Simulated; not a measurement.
# Al3Sn8, a composed functional: a self-consistent calculation at fixed positions

Program: an electronic-structure code (development build), plane waves with its own PAW datasets. The cell is a known structure type with other elements put in, at an estimated volume. It was generated, and needn't be a real material.

## Input

Lengths are in Å, energies in eV and positions fractional. Keys for the starting density, mixing and convergence are left out.

```yaml
crystal:
  lattice:
    - [0.0, 4.452759, 0.0]
    - [4.45885, 0.0, 0.0]
    - [2.229425, 2.226379, -13.129852]
  atoms:
    - { symbol: Al, position: [0.0, 0.0, 0.0] }
    - { symbol: Sn, position: [0.095, 0.595, 0.81] }
    - { symbol: Sn, position: [0.905, 0.405, 0.19] }
    - { symbol: Al, position: [0.352, 0.852, 0.296] }
    - { symbol: Al, position: [0.648, 0.148, 0.704] }
    - { symbol: Sn, position: [0.453, 0.453, 0.094] }
    - { symbol: Sn, position: [0.547, 0.547, 0.906] }
    - { symbol: Sn, position: [0.19, 0.69, 0.62] }
    - { symbol: Sn, position: [0.81, 0.31, 0.38] }
    - { symbol: Sn, position: [0.249, 0.249, 0.502] }
    - { symbol: Sn, position: [0.751, 0.751, 0.498] }
kpoints:
  mp_grid: { grid: [4, 4, 2], shift: [0.0, 0.5, 0.5] }
magnetization:
  spin_polarized: false
scf:
  occupations: { method: cold, width: 0.0214 }
  lower_state_search: "off"
hamiltonian:
  pseudopotentials: { kind: paw }
  xc: { exchange: { rpbe: 0.18, b88: 0.82 }, correlation: lyp }
basis:
  ecutwfc: 420
```

## Result

- Free energy: -49917.9016 eV per cell, -4537.9911 eV per atom (its zero depends on the PAW datasets)
- Energy extrapolated to zero smearing: -49917.9016 eV per cell
- Valence electrons: 121
- k-points at the start of the run: 16
- Spin: not polarised

Electrons near each atom are the smooth valence density's integral over a sphere (radii in Å: Al 1.40, Sn 1.40). The spheres may overlap, only waves up to 11 Å⁻¹ are summed, and the values aren't ionic charges.

| Atom | Electrons |
|---|---|
| Al 1 | 1.76 |
| Sn 2 | 12.60 |
| Sn 3 | 12.60 |
| Al 4 | 1.77 |
| Al 5 | 1.77 |
| Sn 6 | 12.61 |
| Sn 7 | 12.61 |
| Sn 8 | 12.67 |
| Sn 9 | 12.67 |
| Sn 10 | 12.57 |
| Sn 11 | 12.57 |

Long-wave Fourier components of the smooth valence density, as its integral over the cell times exp(-iG·r), in electrons:

| h k l | d, Å | Re | Im |
|---|---|---|---|
| 0 0 1 | 13.130 | -13.1 | 0.00 |
| 0 0 2 | 6.565 | 16.0 | 0.00 |
| 0 1 0 | 4.396 | -42.3 | 0.00 |
| 0 1 1 | 4.396 | -42.3 | 0.00 |
| 1 0 1 | 4.390 | 4.89 | 0.00 |
| 1 0 0 | 4.390 | 4.90 | 0.00 |
| 0 0 3 | 4.377 | -27.5 | 0.00 |
| 0 1 2 | 3.973 | 8.46 | 0.00 |
| 0 1 -1 | 3.973 | 8.46 | 0.00 |
| 1 0 2 | 3.969 | -32.2 | 0.00 |
| 1 0 -1 | 3.969 | -32.2 | 0.00 |
| 0 1 3 | 3.399 | 0.16 | 0.00 |
| 0 1 -2 | 3.399 | 0.15 | 0.00 |
| 1 0 3 | 3.396 | -0.94 | 0.00 |

This state isn't known to be the ground state.
